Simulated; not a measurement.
# Rb2F6Ge, PBE: a self-consistent calculation at fixed positions

Program: an electronic-structure code (development build), plane waves with its own PAW datasets. The cell is strained, with displaced atoms. It was generated, and needn't be a real material.

## Input

Lengths are in Å, energies in eV and positions fractional. Keys for the starting density, mixing and convergence are left out.

```yaml
crystal:
  lattice:
    - [5.633387, -0.081221, -0.056779]
    - [-2.887033, 4.953589, -0.04647]
    - [-0.046731, -0.071142, 4.635278]
  atoms:
    - { symbol: Rb, position: [0.339475, 0.670804, 0.690779] }
    - { symbol: Rb, position: [0.669835, 0.338136, 0.302383] }
    - { symbol: F, position: [0.147834, 0.852766, 0.20874] }
    - { symbol: F, position: [0.140092, 0.286059, 0.206334] }
    - { symbol: F, position: [0.715323, 0.855412, 0.211384] }
    - { symbol: F, position: [0.85071, 0.139782, 0.785377] }
    - { symbol: F, position: [0.287507, 0.14453, 0.787665] }
    - { symbol: F, position: [0.857329, 0.714322, 0.788106] }
    - { symbol: Ge, position: [0.001328, 0.001574, 0.002539] }
kpoints:
  mp_grid: { grid: [4, 4, 4], shift: [0.0, 0.5, 0.0] }
magnetization:
  spin_polarized: false
scf:
  occupations: { method: fermi_dirac, width: 0.0815 }
  lower_state_search: "off"
hamiltonian:
  pseudopotentials: { kind: paw }
  xc: pbe
basis:
  ecutwfc: 420
```

## Result

- Free energy: -15686.3747 eV per cell, -1742.9305 eV per atom (its zero depends on the PAW datasets)
- Energy extrapolated to zero smearing: -15686.3747 eV per cell
- Valence electrons: 74
- k-points at the start of the run: 32
- Spin: not polarised

Electrons near each atom are the smooth valence density's integral over a sphere (radii in Å: Rb 1.40, F 0.96, Ge 1.40). The spheres may overlap, only waves up to 11 Å⁻¹ are summed, and the values aren't ionic charges.

| Atom | Electrons |
|---|---|
| Rb 1 | 7.48 |
| Rb 2 | 7.47 |
| F 3 | 6.81 |
| F 4 | 6.86 |
| F 5 | 6.83 |
| F 6 | 6.81 |
| F 7 | 6.82 |
| F 8 | 6.84 |
| Ge 9 | 17.09 |

Long-wave Fourier components of the smooth valence density, as its integral over the cell times exp(-iG·r), in electrons:

| h k l | d, Å | Re | Im |
|---|---|---|---|
| 1 -1 0 | 4.947 | 18.0 | 0.08 |
| 0 1 0 | 4.910 | 18.2 | 0.27 |
| 1 0 0 | 4.824 | 17.9 | 0.23 |
| 0 0 1 | 4.633 | 16.4 | -0.13 |
| 0 1 -1 | 3.423 | 15.5 | -0.62 |
| 1 0 -1 | 3.398 | 13.6 | 0.28 |
| 1 -1 -1 | 3.386 | 15.6 | -0.28 |
| 1 -1 1 | 3.377 | 13.3 | -0.04 |
| 0 1 1 | 3.319 | 13.3 | 0.06 |
| 1 0 1 | 3.288 | 15.2 | -0.71 |
| 1 -2 0 | 2.866 | 8.19 | 0.53 |
| 2 -1 0 | 2.815 | 7.94 | 0.21 |
| 1 1 0 | 2.795 | 8.12 | -0.28 |
| 2 -2 0 | 2.474 | -7.54 | 0.35 |

This state isn't known to be the ground state.
